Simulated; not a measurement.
# Cr2Cl4, PBE0: a self-consistent calculation at fixed positions

Program: an electronic-structure code (development build), plane waves with its own PAW datasets. The cell is strained, with displaced atoms. It was generated, and needn't be a real material.

## Input

Lengths are in Å, energies in eV and positions fractional. Keys for the starting density, mixing and convergence are left out.

```yaml
crystal:
  lattice:
    - [6.177753, -0.171823, -0.034015]
    - [-0.190519, 6.620951, -0.107356]
    - [-0.01986, -0.056531, 3.719274]
  atoms:
    - { symbol: Cr, position: [0.993011, 0.982232, 0.002759], spin: 3.0 }
    - { symbol: Cr, position: [0.497436, 0.494402, 0.519857], spin: 3.0 }
    - { symbol: Cl, position: [0.279305, 0.374266, 0.992902] }
    - { symbol: Cl, position: [0.723655, 0.637218, 0.995245] }
    - { symbol: Cl, position: [0.774892, 0.137845, 0.429874] }
    - { symbol: Cl, position: [0.184678, 0.88193, 0.522274] }
kpoints:
  mp_grid: { grid: [3, 3, 5], shift: [0, 0, 0] }
magnetization:
  spin_polarized: true
scf:
  occupations: { method: fermi_dirac }
hamiltonian:
  pseudopotentials: { kind: paw }
  xc: pbe0
basis:
  ecutwfc: 420
```

## Result

- Free energy: -11083.2150 eV per cell, -1847.2025 eV per atom (its zero depends on the PAW datasets)
- Energy extrapolated to zero smearing: -11083.2150 eV per cell
- Valence electrons: 56
- k-points at the start of the run: 23
- Spin: collinear
- Total spin moment of the cell: about 8.0 μB

Electrons near each atom are the smooth valence density's integral over a sphere (radii in Å: Cr 1.40, Cl 1.28). The spheres may overlap, only waves up to 11 Å⁻¹ are summed, and the values aren't ionic charges. The spin moments are the program's own, from other spheres that don't overlap.

| Atom | Electrons | Spin moment, μB |
|---|---|---|
| Cr 1 | 13.03 | 3.36 |
| Cr 2 | 12.89 | 3.46 |
| Cl 3 | 6.28 | -0.01 |
| Cl 4 | 6.27 | -0.01 |
| Cl 5 | 6.26 | -0.01 |
| Cl 6 | 6.34 | 0.00 |

Long-wave Fourier components of the smooth valence density, as the integral over the cell of the density times exp(-iG·r), in electrons:

| h k l | d, Å | Re | Im |
|---|---|---|---|
| 0 1 0 | 6.611 | 0.16 | 0.70 |
| 1 0 0 | 6.170 | 1.25 | 0.82 |
| 1 -1 0 | 4.644 | 26.4 | -1.72 |
| 1 1 0 | 4.388 | 25.0 | 3.19 |
| 0 0 1 | 3.718 | 0.56 | 0.16 |
| 0 2 0 | 3.305 | 18.6 | 2.95 |
| 0 1 -1 | 3.285 | 10.5 | 4.05 |
| 1 0 -1 | 3.202 | 13.6 | 2.15 |
| 0 1 1 | 3.197 | 7.37 | -0.60 |
| 1 0 1 | 3.167 | 17.9 | -0.84 |
| 2 0 0 | 3.085 | 6.27 | -0.28 |
| 1 -2 0 | 2.985 | -13.3 | -3.31 |
| 1 -1 1 | 2.921 | 10.4 | 2.55 |
| 1 -1 -1 | 2.884 | 7.13 | -1.45 |

This state isn't known to be the ground state.
